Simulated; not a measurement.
# Pb2Ti2O6, r2SCAN: a self-consistent calculation at fixed positions

Program: an electronic-structure code (development build), plane waves with its own PAW datasets. The cell matches entry 9011191 of the Crystallography Open Database, at 0.979 times its volume per atom.

## Input

Lengths are in Å, energies in eV and positions fractional. Keys for the starting density, mixing and convergence are left out.

```yaml
crystal:
  lattice:
    - [3.87154238, 3.87154238, 0.0]
    - [3.87154238, -3.87154238, 0.0]
    - [0.0, 0.0, 4.13765507]
  atoms:
    - { symbol: Pb, position: [0.0, 0.0, 0.0] }
    - { symbol: Pb, position: [0.5, 0.5, 0.0] }
    - { symbol: Ti, position: [0.0, 0.5, 0.541] }
    - { symbol: Ti, position: [0.5, 0.0, 0.541] }
    - { symbol: O, position: [0.0, 0.5, 0.1148] }
    - { symbol: O, position: [0.5, 0.0, 0.1148] }
    - { symbol: O, position: [0.25, 0.25, 0.6208] }
    - { symbol: O, position: [0.75, 0.75, 0.6208] }
    - { symbol: O, position: [0.25, 0.75, 0.6208] }
    - { symbol: O, position: [0.75, 0.25, 0.6208] }
kpoints:
  mp_grid: { grid: [4, 4, 4], shift: [0.0, 0.0, 0.0] }
magnetization:
  spin_polarized: false
scf:
  occupations: { method: methfessel_paxton, width: 0.1071 }
hamiltonian:
  pseudopotentials: { kind: paw }
  xc: r2scan
basis:
  ecutwfc: 500
```

## Result

- Free energy: -32271.7393 eV per cell, -3227.1739 eV per atom (its zero depends on the PAW datasets)
- Energy extrapolated to zero smearing: -32271.7393 eV per cell
- Valence electrons: 88
- k-points at the start of the run: 18
- Spin: not polarised

Electrons near each atom are the smooth valence density's integral over a sphere (radii in Å: Pb 1.40, Ti 1.40, O 0.95). The spheres may overlap, only waves up to 11 Å⁻¹ are summed, and the values aren't ionic charges.

| Atom | Electrons |
|---|---|
| Pb 1 | 11.85 |
| Pb 2 | 11.85 |
| Ti 3 | 12.09 |
| Ti 4 | 12.09 |
| O 5 | 5.74 |
| O 6 | 5.74 |
| O 7 | 5.76 |
| O 8 | 5.76 |
| O 9 | 5.76 |
| O 10 | 5.76 |

Long-wave Fourier components of the smooth valence density, as its integral over the cell times exp(-iG·r), in electrons:

| h k l | d, Å | Re | Im |
|---|---|---|---|
| 0 0 1 | 4.138 | -5.02 | 11.8 |
| 1 1 0 | 3.872 | -8.65 | 0.00 |
| 1 -1 0 | 3.872 | -8.65 | 0.00 |
| 1 1 1 | 2.827 | 20.7 | 2.23 |
| 1 1 -1 | 2.827 | 20.7 | -2.23 |
| 1 -1 1 | 2.827 | 20.7 | 2.23 |
| 1 -1 -1 | 2.827 | 20.7 | -2.23 |
| 0 2 0 | 2.738 | 18.2 | 0.00 |
| 2 0 0 | 2.738 | 18.2 | 0.00 |
| 0 2 1 | 2.283 | 15.7 | -12.0 |
| 0 2 -1 | 2.283 | 15.7 | 12.0 |
| 2 0 1 | 2.283 | 15.7 | -12.0 |
| 2 0 -1 | 2.283 | 15.7 | 12.0 |
| 0 0 2 | 2.069 | 19.2 | -24.1 |

This state isn't known to be the ground state.
